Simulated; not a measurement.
# O3LaV, r2SCAN: a self-consistent calculation at fixed positions

Program: an electronic-structure code (development build), plane waves with its own PAW datasets. The cell matches entry 4124856 of the Crystallography Open Database, at 1.007 times its volume per atom.

## Input

Lengths are in Å, energies in eV and positions fractional. Keys for the starting density, mixing and convergence are left out.

```yaml
crystal:
  lattice:
    - [3.919256, 0.0, 0.0]
    - [0.0, 3.919256, 0.0]
    - [0.0, 0.0, 3.919256]
  atoms:
    - { symbol: O, position: [0.5, 0.5, 0.0] }
    - { symbol: O, position: [0.0, 0.5, 0.5] }
    - { symbol: O, position: [0.5, 0.0, 0.5] }
    - { symbol: La, position: [0.0, 0.0, 0.0] }
    - { symbol: V, position: [0.5, 0.5, 0.5] }
kpoints:
  mp_grid: { grid: [5, 5, 5], shift: [0.0, 0.0, 0.0] }
magnetization:
  spin_polarized: false
scf:
  occupations: { method: fermi_dirac }
  lower_state_search: "off"
hamiltonian:
  pseudopotentials: { kind: paw }
  xc: r2scan
basis:
  ecutwfc: 500
```

## Result

- Free energy: -10895.4160 eV per cell, -2179.0832 eV per atom (its zero depends on the PAW datasets)
- Energy extrapolated to zero smearing: -10895.3830 eV per cell
- Valence electrons: 42
- k-points at the start of the run: 10
- Spin: not polarised

Electrons near each atom are the smooth valence density's integral over a sphere (radii in Å: O 0.95, La 1.40, V 1.40). The spheres may overlap, only waves up to 11 Å⁻¹ are summed, and the values aren't ionic charges.

| Atom | Electrons |
|---|---|
| O 1 | 5.76 |
| O 2 | 5.76 |
| O 3 | 5.76 |
| La 4 | 8.08 |
| V 5 | 13.28 |

Long-wave Fourier components of the smooth valence density, as the integral over the cell of the density times exp(-iG·r), in electrons:

| h k l | d, Å | Re | Im |
|---|---|---|---|
| 0 0 1 | 3.919 | -9.10 | 0.00 |
| 0 1 0 | 3.919 | -9.10 | 0.00 |
| 1 0 0 | 3.919 | -9.10 | 0.00 |
| 0 1 1 | 2.771 | 6.96 | 0.00 |
| 0 1 -1 | 2.771 | 6.96 | 0.00 |
| 1 0 1 | 2.771 | 6.96 | 0.00 |
| 1 0 -1 | 2.771 | 6.96 | 0.00 |
| 1 1 0 | 2.771 | 6.96 | 0.00 |
| 1 -1 0 | 2.771 | 6.96 | 0.00 |
| 1 1 1 | 2.263 | 6.34 | 0.00 |
| 1 1 -1 | 2.263 | 6.34 | 0.00 |
| 1 -1 1 | 2.263 | 6.34 | 0.00 |
| 1 -1 -1 | 2.263 | 6.34 | 0.00 |
| 0 0 2 | 1.960 | 15.6 | 0.00 |

This state isn't known to be the ground state.
